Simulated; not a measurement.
# Ho4Ca2, a composed functional: a self-consistent calculation at fixed positions

Program: an electronic-structure code (development build), plane waves with its own PAW datasets. The cell is a known structure type with other elements put in, at an estimated volume. It was generated, and needn't be a real material.

## Input

Lengths are in Å, energies in eV and positions fractional. Keys for the starting density, mixing and convergence are left out.

```yaml
crystal:
  lattice:
    - [0.0, 5.177355, 5.177355]
    - [5.177355, 0.0, 5.177355]
    - [5.177355, 5.177355, 0.0]
  atoms:
    - { symbol: Ho, position: [0.625, 0.625, 0.625] }
    - { symbol: Ho, position: [0.125, 0.625, 0.625] }
    - { symbol: Ho, position: [0.625, 0.625, 0.125] }
    - { symbol: Ho, position: [0.625, 0.125, 0.625] }
    - { symbol: Ca, position: [0.0, 0.0, 0.0] }
    - { symbol: Ca, position: [0.25, 0.25, 0.25] }
kpoints:
  mp_grid: { grid: [3, 3, 3], shift: [0.0, 0.0, 0.0] }
magnetization:
  spin_polarized: false
scf:
  occupations: { method: fermi_dirac, width: 0.0475 }
  lower_state_search: "off"
hamiltonian:
  pseudopotentials: { kind: paw }
  xc: { exchange: { pbe: 0.13, b88: 0.87 }, correlation: lyp }
basis:
  ecutwfc: 420
```

## Result

- Free energy: -48983.6852 eV per cell, -8163.9475 eV per atom (its zero depends on the PAW datasets)
- Energy extrapolated to zero smearing: -48983.2893 eV per cell
- Valence electrons: 104
- k-points at the start of the run: 4
- Spin: not polarised

Electrons near each atom are the smooth valence density's integral over a sphere (radii in Å: Ho 1.40, Ca 1.40). The spheres may overlap, only waves up to 11 Å⁻¹ are summed, and the values aren't ionic charges.

| Atom | Electrons |
|---|---|
| Ho 1 | 18.90 |
| Ho 2 | 18.90 |
| Ho 3 | 18.90 |
| Ho 4 | 18.90 |
| Ca 5 | 8.29 |
| Ca 6 | 8.29 |

Long-wave Fourier components of the smooth valence density, as its integral over the cell times exp(-iG·r), in electrons:

| h k l | d, Å | Re | Im |
|---|---|---|---|
| 0 0 1 | 5.978 | -17.7 | 17.7 |
| 0 1 0 | 5.978 | -17.7 | 17.7 |
| 1 0 0 | 5.978 | -17.7 | 17.7 |
| 1 1 1 | 5.978 | -17.7 | -17.7 |
| 0 1 -1 | 3.661 | 12.9 | 0.00 |
| 1 0 -1 | 3.661 | 12.9 | 0.00 |
| 1 1 2 | 3.661 | 12.9 | 0.00 |
| 1 2 1 | 3.661 | 12.9 | 0.00 |
| 1 -1 0 | 3.661 | 12.9 | 0.00 |
| 2 1 1 | 3.661 | 12.9 | 0.00 |
| 0 1 2 | 3.122 | 25.4 | 25.4 |
| 0 2 1 | 3.122 | 25.4 | 25.4 |
| 1 0 2 | 3.122 | 25.4 | 25.4 |
| 1 1 -1 | 3.122 | 25.4 | -25.4 |

A later search on this cell and these settings reached a state 7.3 meV per atom lower, so the state above isn't the ground state.
